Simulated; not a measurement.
# Tl8Zr2, a composed functional: a self-consistent calculation at fixed positions

Program: an electronic-structure code (development build), plane waves with its own PAW datasets. The cell is a known structure type with other elements put in, at an estimated volume. It was generated, and needn't be a real material.

## Input

Lengths are in Å, energies in eV and positions fractional. Keys for the starting density, mixing and convergence are left out.

```yaml
crystal:
  lattice:
    - [0.0, 5.047635, 0.0]
    - [5.852276, -2.523818, 0.0]
    - [-1.558711, 2.523818, -8.80311]
  atoms:
    - { symbol: Tl, position: [0.40451, 0.25814, 0.44912] }
    - { symbol: Tl, position: [0.59549, 0.74186, 0.55088] }
    - { symbol: Tl, position: [0.15147, 0.26137, 0.95843] }
    - { symbol: Tl, position: [0.84853, 0.73863, 0.04157] }
    - { symbol: Tl, position: [0.12513, 0.92911, 0.67885] }
    - { symbol: Tl, position: [0.87487, 0.07089, 0.32115] }
    - { symbol: Tl, position: [0.55169, 0.21847, 0.11509] }
    - { symbol: Tl, position: [0.44831, 0.78153, 0.88491] }
    - { symbol: Zr, position: [0.18161, 0.65051, 0.28729] }
    - { symbol: Zr, position: [0.81839, 0.34949, 0.71271] }
kpoints:
  mp_grid: { grid: [4, 3, 2], shift: [0.5, 0.5, 0.0] }
magnetization:
  spin_polarized: false
scf:
  occupations: { method: fermi_dirac }
  lower_state_search: "off"
hamiltonian:
  pseudopotentials: { kind: paw }
  xc: { exchange: r2scan, correlation: pbesol }
basis:
  ecutwfc: 500
```

## Result

- Free energy: -100182.8961 eV per cell, -10018.2896 eV per atom (its zero depends on the PAW datasets)
- Energy extrapolated to zero smearing: -100182.7439 eV per cell
- Valence electrons: 128
- k-points at the start of the run: 12
- Spin: not polarised

Electrons near each atom are the smooth valence density's integral over a sphere (radii in Å: Tl 1.40, Zr 1.40). The spheres may overlap, only waves up to 11 Å⁻¹ are summed, and the values aren't ionic charges.

| Atom | Electrons |
|---|---|
| Tl 1 | 11.43 |
| Tl 2 | 11.43 |
| Tl 3 | 11.40 |
| Tl 4 | 11.40 |
| Tl 5 | 11.41 |
| Tl 6 | 11.41 |
| Tl 7 | 11.39 |
| Tl 8 | 11.39 |
| Zr 9 | 9.73 |
| Zr 10 | 9.73 |

Long-wave Fourier components of the smooth valence density, as its integral over the cell times exp(-iG·r), in electrons:

| h k l | d, Å | Re | Im |
|---|---|---|---|
| 0 0 1 | 8.803 | 2.97 | 0.00 |
| 0 1 0 | 5.763 | 9.82 | 0.00 |
| 0 1 -1 | 5.260 | 5.24 | 0.00 |
| 1 0 0 | 4.551 | -2.37 | 0.00 |
| 1 -1 1 | 4.551 | -2.37 | 0.00 |
| 0 1 1 | 4.477 | -10.7 | 0.00 |
| 0 0 2 | 4.402 | 7.46 | 0.00 |
| 1 0 1 | 4.397 | 6.80 | 0.00 |
| 1 -1 0 | 4.397 | 6.82 | 0.00 |
| 0 1 -2 | 3.835 | -5.91 | 0.00 |
| 1 0 -1 | 3.762 | 2.00 | 0.00 |
| 1 -1 2 | 3.762 | 2.03 | 0.00 |
| 1 0 2 | 3.514 | -2.94 | 0.00 |
| 1 -1 -1 | 3.514 | -2.93 | 0.00 |

This state isn't known to be the ground state.
